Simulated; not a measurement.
# Pd2Si2Hf2, a composed functional: a self-consistent calculation at fixed positions

Program: an electronic-structure code (development build), plane waves with its own PAW datasets. The cell is a known structure type with other elements put in, at an estimated volume. It was generated, and needn't be a real material.

## Input

Lengths are in Å, energies in eV and positions fractional. Keys for the starting density, mixing and convergence are left out.

```yaml
crystal:
  lattice:
    - [3.383441, 0.0, 0.0]
    - [0.0, 3.383441, 0.0]
    - [0.0, 0.0, 7.518758]
  atoms:
    - { symbol: Pd, position: [0.0, 0.5, 0.618] }
    - { symbol: Pd, position: [0.5, 0.0, 0.382] }
    - { symbol: Si, position: [0.0, 0.0, 0.0] }
    - { symbol: Si, position: [0.5, 0.5, 0.0] }
    - { symbol: Hf, position: [0.0, 0.5, 0.267] }
    - { symbol: Hf, position: [0.5, 0.0, 0.733] }
kpoints:
  mp_grid: { grid: [3, 3, 2], shift: [0, 0, 0] }
magnetization:
  spin_polarized: false
scf:
  occupations: { method: fermi_dirac }
hamiltonian:
  pseudopotentials: { kind: paw }
  xc:
    exchange: hjs_pbesol
    correlation: pbesol
    exx: { coeff: 0.181, omega: 0.269 }
basis:
  ecutwfc: 420
```

## Result

The hybrid ran on the mesh above. Its free energy and density were then corrected to a 5×5×3 mesh, by adding the change that a PBEsol run showed between the two meshes.

- Free energy: -46336.3491 eV per cell, -7722.7248 eV per atom (its zero depends on the PAW datasets)
- Valence electrons: 96
- k-points at the start of the run: 6
- Spin: not polarised

Electrons near each atom are the smooth valence density's integral over a sphere (radii in Å: Pd 1.40, Si 1.40, Hf 1.40). The spheres may overlap, only waves up to 11 Å⁻¹ are summed, and the values aren't ionic charges.

| Atom | Electrons |
|---|---|
| Pd 1 | 17.80 |
| Pd 2 | 17.80 |
| Si 3 | 4.08 |
| Si 4 | 4.08 |
| Hf 5 | 24.57 |
| Hf 6 | 24.57 |

Long-wave Fourier components of the smooth valence density, as the integral over the cell of the density times exp(-iG·r), in electrons:

| h k l | d, Å | Re | Im |
|---|---|---|---|
| 0 0 1 | 7.519 | -23.1 | 0.00 |
| 0 0 2 | 3.759 | -32.8 | 0.00 |
| 0 1 1 | 3.085 | 0.00 | 19.2 |
| 0 1 -1 | 3.085 | 0.00 | -19.2 |
| 1 0 1 | 3.085 | 0.00 | -19.2 |
| 1 0 -1 | 3.085 | 0.00 | 19.2 |
| 0 1 2 | 2.515 | 0.00 | 13.3 |
| 0 1 -2 | 2.515 | 0.00 | -13.3 |
| 1 0 2 | 2.515 | 0.00 | -13.3 |
| 1 0 -2 | 2.515 | 0.00 | 13.3 |
| 0 0 3 | 2.506 | 22.5 | 0.00 |
| 1 1 0 | 2.393 | -47.0 | 0.00 |
| 1 -1 0 | 2.393 | -47.0 | 0.00 |
| 1 1 1 | 2.280 | 16.6 | 0.00 |

This state isn't known to be the ground state.
